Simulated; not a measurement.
# FIn, r2SCAN: a self-consistent calculation at fixed positions

Program: an electronic-structure code (development build), plane waves with its own PAW datasets. The cell is a known structure type with other elements put in, at an estimated volume. It was generated, and needn't be a real material.

## Input

Lengths are in Å, energies in eV and positions fractional. Keys for the starting density, mixing and convergence are left out.

```yaml
crystal:
  lattice:
    - [0.0, 2.888859, 2.888859]
    - [2.888859, 0.0, 2.888859]
    - [2.888859, 2.888859, 0.0]
  atoms:
    - { symbol: F, position: [0.25, 0.25, 0.25] }
    - { symbol: In, position: [0.0, 0.0, 0.0] }
kpoints:
  mp_grid: { grid: [5, 5, 5], shift: [0.0, 0.0, 0.0] }
magnetization:
  spin_polarized: false
scf:
  occupations: { method: fermi_dirac }
  lower_state_search: "off"
hamiltonian:
  pseudopotentials: { kind: paw }
  xc: r2scan
basis:
  ecutwfc: 500
```

## Result

- Free energy: -6421.7865 eV per cell, -3210.8932 eV per atom (its zero depends on the PAW datasets)
- Energy extrapolated to zero smearing: -6421.7865 eV per cell
- Valence electrons: 20
- k-points at the start of the run: 10
- Spin: not polarised

Electrons near each atom are the smooth valence density's integral over a sphere (radii in Å: F 0.96, In 1.40). The spheres may overlap, only waves up to 11 Å⁻¹ are summed, and the values aren't ionic charges.

| Atom | Electrons |
|---|---|
| F 1 | 6.68 |
| In 2 | 11.24 |

Long-wave Fourier components of the smooth valence density, as its integral over the cell times exp(-iG·r), in electrons:

| h k l | d, Å | Re | Im |
|---|---|---|---|
| 0 0 1 | 3.336 | 8.23 | -5.83 |
| 0 1 0 | 3.336 | 8.23 | -5.83 |
| 1 0 0 | 3.336 | 8.23 | -5.83 |
| 1 1 1 | 3.336 | 8.23 | 5.83 |
| 0 1 1 | 2.889 | 1.92 | 0.00 |
| 1 0 1 | 2.889 | 1.92 | 0.00 |
| 1 1 0 | 2.889 | 1.92 | 0.00 |
| 0 1 -1 | 2.043 | 9.03 | 0.00 |
| 1 0 -1 | 2.043 | 9.03 | 0.00 |
| 1 1 2 | 2.043 | 9.03 | 0.00 |
| 1 2 1 | 2.043 | 9.03 | 0.00 |
| 1 -1 0 | 2.043 | 9.03 | 0.00 |
| 2 1 1 | 2.043 | 9.03 | 0.00 |
| 0 1 2 | 1.742 | 3.84 | 3.34 |

This state isn't known to be the ground state.
